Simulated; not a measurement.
# Hg2Pr2Cs2Se6, a composed functional: a self-consistent calculation at fixed positions

Program: an electronic-structure code (development build), plane waves with its own PAW datasets. The cell is a known structure type with other elements put in, at an estimated volume. It was generated, and needn't be a real material.

## Input

Lengths are in Å, energies in eV and positions fractional. Keys for the starting density, mixing and convergence are left out.

```yaml
crystal:
  lattice:
    - [4.242458, 0.0, 0.0]
    - [2.121229, -7.873274, 0.0]
    - [0.0, 0.0, -11.022583]
  atoms:
    - { symbol: Hg, position: [0.45395, 0.0921, 0.75] }
    - { symbol: Hg, position: [0.54605, 0.9079, 0.25] }
    - { symbol: Pr, position: [0.0, 0.0, 0.0] }
    - { symbol: Pr, position: [0.0, 0.0, 0.5] }
    - { symbol: Cs, position: [0.74346, 0.51308, 0.75] }
    - { symbol: Cs, position: [0.25654, 0.48692, 0.25] }
    - { symbol: Se, position: [0.37717, 0.24566, 0.95604] }
    - { symbol: Se, position: [0.62283, 0.75434, 0.45604] }
    - { symbol: Se, position: [0.62283, 0.75434, 0.04396] }
    - { symbol: Se, position: [0.37717, 0.24566, 0.54396] }
    - { symbol: Se, position: [0.06076, 0.87848, 0.75] }
    - { symbol: Se, position: [0.93924, 0.12152, 0.25] }
kpoints:
  mp_grid: { grid: [5, 3, 2], shift: [0.5, 0.0, 0.5] }
magnetization:
  spin_polarized: false
scf:
  occupations: { method: fermi_dirac }
  lower_state_search: "off"
hamiltonian:
  pseudopotentials: { kind: paw }
  xc: { exchange: { rpbe: 0.34, pbe: 0.66 }, correlation: pbe }
basis:
  ecutwfc: 420
```

## Result

- Free energy: -85700.7934 eV per cell, -7141.7328 eV per atom (its zero depends on the PAW datasets)
- Energy extrapolated to zero smearing: -85700.2756 eV per cell
- Valence electrons: 180
- k-points at the start of the run: 8
- Spin: not polarised

Electrons near each atom are the smooth valence density's integral over a sphere (radii in Å: Hg 1.40, Pr 1.40, Cs 1.40, Se 1.40). The spheres may overlap, only waves up to 11 Å⁻¹ are summed, and the values aren't ionic charges.

| Atom | Electrons |
|---|---|
| Hg 1 | 18.72 |
| Hg 2 | 18.72 |
| Pr 3 | 10.44 |
| Pr 4 | 10.44 |
| Cs 5 | 6.72 |
| Cs 6 | 6.72 |
| Se 7 | 15.09 |
| Se 8 | 15.09 |
| Se 9 | 15.09 |
| Se 10 | 15.09 |
| Se 11 | 15.11 |
| Se 12 | 15.11 |

Long-wave Fourier components of the smooth valence density, as its integral over the cell times exp(-iG·r), in electrons:

| h k l | d, Å | Re | Im |
|---|---|---|---|
| 0 1 0 | 7.873 | 61.9 | 0.00 |
| 0 1 1 | 6.407 | 14.1 | 0.00 |
| 0 1 -1 | 6.407 | -14.1 | 0.00 |
| 0 0 2 | 5.511 | -7.09 | 0.00 |
| 0 1 2 | 4.515 | -17.0 | 0.00 |
| 0 1 -2 | 4.515 | -17.0 | 0.00 |
| 1 0 0 | 4.096 | -26.8 | 0.00 |
| 1 1 0 | 4.096 | -26.8 | 0.00 |
| 0 2 0 | 3.937 | -13.2 | 0.00 |
| 1 0 1 | 3.840 | 18.4 | 0.00 |
| 1 0 -1 | 3.840 | -18.4 | 0.00 |
| 1 1 1 | 3.840 | -18.4 | 0.00 |
| 1 1 -1 | 3.840 | 18.4 | 0.00 |
| 0 2 1 | 3.707 | 3.87 | 0.00 |

This state isn't known to be the ground state.
